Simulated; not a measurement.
# TiCoAs6, a composed functional: a self-consistent calculation at fixed positions

Program: an electronic-structure code (development build), plane waves with its own PAW datasets. The cell is a known structure type with other elements put in, at an estimated volume. It was generated, and needn't be a real material.

## Input

Lengths are in Å, energies in eV and positions fractional. Keys for the starting density, mixing and convergence are left out.

```yaml
crystal:
  lattice:
    - [5.983266, 0.0, 0.0]
    - [-2.991633, 5.181664, 0.0]
    - [0.0, -3.454438, 5.508589]
  atoms:
    - { symbol: Ti, position: [0.0, 0.0, 0.0] }
    - { symbol: Co, position: [0.5, 0.0, 0.5] }
    - { symbol: As, position: [0.236, 0.876, 0.751] }
    - { symbol: As, position: [0.875, 0.111, 0.751] }
    - { symbol: As, position: [0.64, 0.515, 0.751] }
    - { symbol: As, position: [0.764, 0.124, 0.249] }
    - { symbol: As, position: [0.125, 0.889, 0.249] }
    - { symbol: As, position: [0.36, 0.485, 0.249] }
kpoints:
  mp_grid: { grid: [4, 4, 3], shift: [0.0, 0.5, 0.0] }
magnetization:
  spin_polarized: false
scf:
  occupations: { method: fermi_dirac }
  lower_state_search: "off"
hamiltonian:
  pseudopotentials: { kind: paw }
  xc:
    exchange: { pbe: { weight: 1.0, kappa: 0.57, mu: 0.1001 } }
    correlation: { pbe: { weight: 1.0, beta: 0.068 } }
basis:
  ecutwfc: 420
```

## Result

- Free energy: -36291.9470 eV per cell, -4536.4934 eV per atom (its zero depends on the PAW datasets)
- Energy extrapolated to zero smearing: -36291.8319 eV per cell
- Valence electrons: 119
- k-points at the start of the run: 24
- Spin: not polarised

Electrons near each atom are the smooth valence density's integral over a sphere (radii in Å: Ti 1.40, Co 1.39, As 1.40). The spheres may overlap, only waves up to 11 Å⁻¹ are summed, and the values aren't ionic charges.

| Atom | Electrons |
|---|---|
| Ti 1 | 12.29 |
| Co 2 | 17.10 |
| As 3 | 13.93 |
| As 4 | 13.94 |
| As 5 | 13.93 |
| As 6 | 13.93 |
| As 7 | 13.94 |
| As 8 | 13.93 |

Long-wave Fourier components of the smooth valence density, as its integral over the cell times exp(-iG·r), in electrons:

| h k l | d, Å | Re | Im |
|---|---|---|---|
| 0 0 1 | 5.509 | -4.70 | 0.00 |
| 0 1 -1 | 4.944 | -1.22 | 0.00 |
| 1 0 0 | 4.944 | -1.21 | 0.00 |
| 1 -1 0 | 4.944 | -1.21 | 0.00 |
| 1 0 -1 | 4.390 | 35.7 | 0.00 |
| 1 -1 1 | 4.390 | 35.7 | 0.00 |
| 0 1 0 | 4.390 | 35.7 | 0.00 |
| 1 0 1 | 3.230 | 10.9 | 0.00 |
| 1 -1 -1 | 3.230 | 10.9 | 0.00 |
| 0 1 -2 | 3.230 | 10.9 | 0.00 |
| 1 1 -1 | 2.992 | -7.28 | 0.00 |
| 1 -2 1 | 2.992 | -7.29 | 0.00 |
| 2 -1 0 | 2.992 | -7.30 | 0.00 |
| 0 1 1 | 2.787 | -8.03 | 0.00 |

This state isn't known to be the ground state.
